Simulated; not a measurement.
# NCH3, r2SCAN: a self-consistent calculation at fixed positions

Program: an electronic-structure code (development build), plane waves with its own PAW datasets. The system is an isolated atom, molecule or cluster in a periodic box.

## Input

Lengths are in Å, energies in eV and positions fractional. Keys for the starting density, mixing and convergence are left out.

```yaml
crystal:
  lattice:
    - [9.908853, 0.0, 0.0]
    - [0.0, 9.154536, 0.0]
    - [0.0, 0.0, 7.515906]
  atoms:
    - { symbol: "N", position: [0.438488288, 0.467267777, 0.494537152] }
    - { symbol: C, position: [0.560215797, 0.490222326, 0.496371465] }
    - { symbol: H, position: [0.370451365, 0.552857216, 0.498840978] }
    - { symbol: H, position: [0.629548635, 0.400975909, 0.488397339] }
    - { symbol: H, position: [0.599397125, 0.599024091, 0.511602661] }
kpoints:
  mp_grid: { grid: [1, 1, 1], shift: [0.0, 0.0, 0.0] }
magnetization:
  spin_polarized: false
scf:
  occupations: { method: gaussian, width: 0.0143 }
  lower_state_search: "off"
hamiltonian:
  pseudopotentials: { kind: paw }
  xc: r2scan
basis:
  ecutwfc: 500
```

## Result

- Free energy: -683.7126 eV per cell, -136.7425 eV per atom (its zero depends on the PAW datasets)
- Energy extrapolated to zero smearing: -683.7126 eV per cell
- Valence electrons: 12
- k-points at the start of the run: 1
- Spin: not polarised

Electrons near each atom are the smooth valence density's integral over a sphere (radii in Å: N 1.02, C 1.06, H 0.66). The spheres may overlap, only waves up to 11 Å⁻¹ are summed, and the values aren't ionic charges.

| Atom | Electrons |
|---|---|
| N 1 | 5.48 |
| C 2 | 4.96 |
| H 3 | 0.93 |
| H 4 | 0.91 |
| H 5 | 0.91 |

Long-wave Fourier components of the smooth valence density, as its integral over the cell times exp(-iG·r), in electrons:

| h k l | d, Å | Re | Im |
|---|---|---|---|
| 1 0 0 | 9.909 | -10.1 | 0.04 |
| 0 1 0 | 9.155 | -10.9 | -1.08 |
| 0 0 1 | 7.516 | -11.1 | -0.27 |
| 1 1 0 | 6.724 | 9.08 | 1.02 |
| 1 -1 0 | 6.724 | 9.35 | -0.85 |
| 1 0 1 | 5.988 | 9.32 | 0.20 |
| 1 0 -1 | 5.988 | 9.39 | -0.25 |
| 0 1 1 | 5.809 | 9.94 | 1.24 |
| 0 1 -1 | 5.809 | 10.2 | 0.75 |
| 1 1 1 | 5.011 | -8.29 | -1.19 |
| 1 1 -1 | 5.011 | -8.53 | -0.71 |
| 1 -1 1 | 5.011 | -8.70 | 0.59 |
| 1 -1 -1 | 5.011 | -8.60 | 0.95 |
| 2 0 0 | 4.954 | 5.72 | 0.12 |

This state isn't known to be the ground state.
